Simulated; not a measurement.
# NiCr2S4, RPBE: a self-consistent calculation at fixed positions

Program: an electronic-structure code (development build), plane waves with its own PAW datasets. The cell is strained, with displaced atoms. It was generated, and needn't be a real material.

## Input

Lengths are in Å, energies in eV and positions fractional. Keys for the starting density, mixing and convergence are left out.

```yaml
crystal:
  lattice:
    - [-0.006308, 3.373043, 0.00295]
    - [6.109145, -0.010956, -0.11905]
    - [-2.841135, 1.687007, -5.514763]
  atoms:
    - { symbol: Ni, position: [0.528434, 0.502055, 0.99733] }
    - { symbol: Cr, position: [0.207434, 0.786415, 0.519818] }
    - { symbol: Cr, position: [0.746637, 0.242347, 0.498281] }
    - { symbol: S, position: [0.817187, 0.498265, 0.266755] }
    - { symbol: S, position: [0.123713, 0.510618, 0.744629] }
    - { symbol: S, position: [0.415217, 0.914294, 0.22032] }
    - { symbol: S, position: [0.58754, 0.077644, 0.785047] }
kpoints:
  mp_grid: { grid: [6, 4, 3], shift: [0.5, 0.0, 0.0] }
magnetization:
  spin_polarized: false
scf:
  occupations: { method: fermi_dirac }
  lower_state_search: "off"
hamiltonian:
  pseudopotentials: { kind: paw }
  xc: rpbe
basis:
  ecutwfc: 420
```

## Result

- Free energy: -16233.0541 eV per cell, -2319.0077 eV per atom (its zero depends on the PAW datasets)
- Energy extrapolated to zero smearing: -16232.8870 eV per cell
- Valence electrons: 70
- k-points at the start of the run: 36
- Spin: not polarised

Electrons near each atom are the smooth valence density's integral over a sphere (radii in Å: Ni 1.38, Cr 1.40, S 1.32). The spheres may overlap, only waves up to 11 Å⁻¹ are summed, and the values aren't ionic charges.

| Atom | Electrons |
|---|---|
| Ni 1 | 18.00 |
| Cr 2 | 13.34 |
| Cr 3 | 13.29 |
| S 4 | 5.45 |
| S 5 | 5.48 |
| S 6 | 5.35 |
| S 7 | 5.35 |

Long-wave Fourier components of the smooth valence density, as the integral over the cell of the density times exp(-iG·r), in electrons:

| h k l | d, Å | Re | Im |
|---|---|---|---|
| 0 0 1 | 5.571 | -6.65 | 1.64 |
| 0 1 0 | 5.487 | -14.1 | 0.37 |
| 0 1 -1 | 5.224 | -19.6 | 0.41 |
| 0 1 1 | 3.257 | -13.9 | 0.56 |
| 1 0 0 | 3.230 | -13.1 | 3.52 |
| 1 0 1 | 3.227 | -14.3 | 2.96 |
| 0 1 -2 | 3.093 | -13.6 | 0.57 |
| 0 2 -1 | 3.050 | 27.2 | -3.16 |
| 1 -1 1 | 2.956 | 26.3 | 0.57 |
| 1 1 0 | 2.947 | 26.5 | -2.08 |
| 0 0 2 | 2.785 | 21.9 | -1.11 |
| 0 2 0 | 2.743 | 3.03 | 2.61 |
| 1 -1 0 | 2.644 | -9.84 | -6.35 |
| 1 1 1 | 2.634 | -11.4 | -2.57 |

This state isn't known to be the ground state. Spin polarisation was switched off, and a magnetic state may lie much lower.
